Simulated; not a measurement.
# Be2, r2SCAN: a self-consistent calculation at fixed positions

Program: an electronic-structure code (development build), plane waves with its own PAW datasets. The cell matches entry 9012020 of the Crystallography Open Database, at 0.965 times its volume per atom.

## Input

Lengths are in Å, energies in eV and positions fractional. Keys for the starting density, mixing and convergence are left out.

```yaml
crystal:
  lattice:
    - [2.28036589, 0.0, 0.0]
    - [-1.14018294, 1.9748514, 0.0]
    - [0.0, 0.0, 3.56757996]
  atoms:
    - { symbol: Be, position: [0.33333, 0.66667, 0.25] }
    - { symbol: Be, position: [0.66666, 0.33333, 0.75] }
kpoints:
  mp_grid: { grid: [9, 9, 5], shift: [0.0, 0.0, 0.5] }
magnetization:
  spin_polarized: false
scf:
  occupations: { method: cold, width: 0.0233 }
hamiltonian:
  pseudopotentials: { kind: paw }
  xc: r2scan
basis:
  ecutwfc: 500
```

## Result

- Free energy: -186.6907 eV per cell, -93.3454 eV per atom (its zero depends on the PAW datasets)
- Energy extrapolated to zero smearing: -186.6907 eV per cell
- Valence electrons: 4
- k-points at the start of the run: 36
- Spin: not polarised

Electrons near each atom are the smooth valence density's integral over a sphere (radii in Å: Be 1.31). The spheres may overlap, only waves up to 11 Å⁻¹ are summed, and the values aren't ionic charges.

| Atom | Electrons |
|---|---|
| Be 1 | 2.36 |
| Be 2 | 2.36 |

Long-wave Fourier components of the smooth valence density, as its integral over the cell times exp(-iG·r), in electrons:

| h k l | d, Å | Re | Im |
|---|---|---|---|
| 0 1 0 | 1.975 | -0.07 | 0.00 |
| 1 0 0 | 1.975 | -0.07 | 0.00 |
| 1 -1 0 | 1.975 | -0.07 | 0.00 |
| 0 0 2 | 1.784 | 0.08 | 0.00 |
| 0 1 1 | 1.728 | -0.10 | 0.00 |
| 0 1 -1 | 1.728 | 0.10 | 0.00 |
| 1 0 1 | 1.728 | 0.10 | 0.00 |
| 1 0 -1 | 1.728 | -0.10 | 0.00 |
| 1 -1 1 | 1.728 | -0.10 | 0.00 |
| 1 -1 -1 | 1.728 | 0.10 | 0.00 |
| 0 1 2 | 1.324 | -0.04 | 0.00 |
| 0 1 -2 | 1.324 | -0.04 | 0.00 |
| 1 0 2 | 1.324 | -0.04 | 0.00 |
| 1 0 -2 | 1.324 | -0.04 | 0.00 |

This state isn't known to be the ground state.
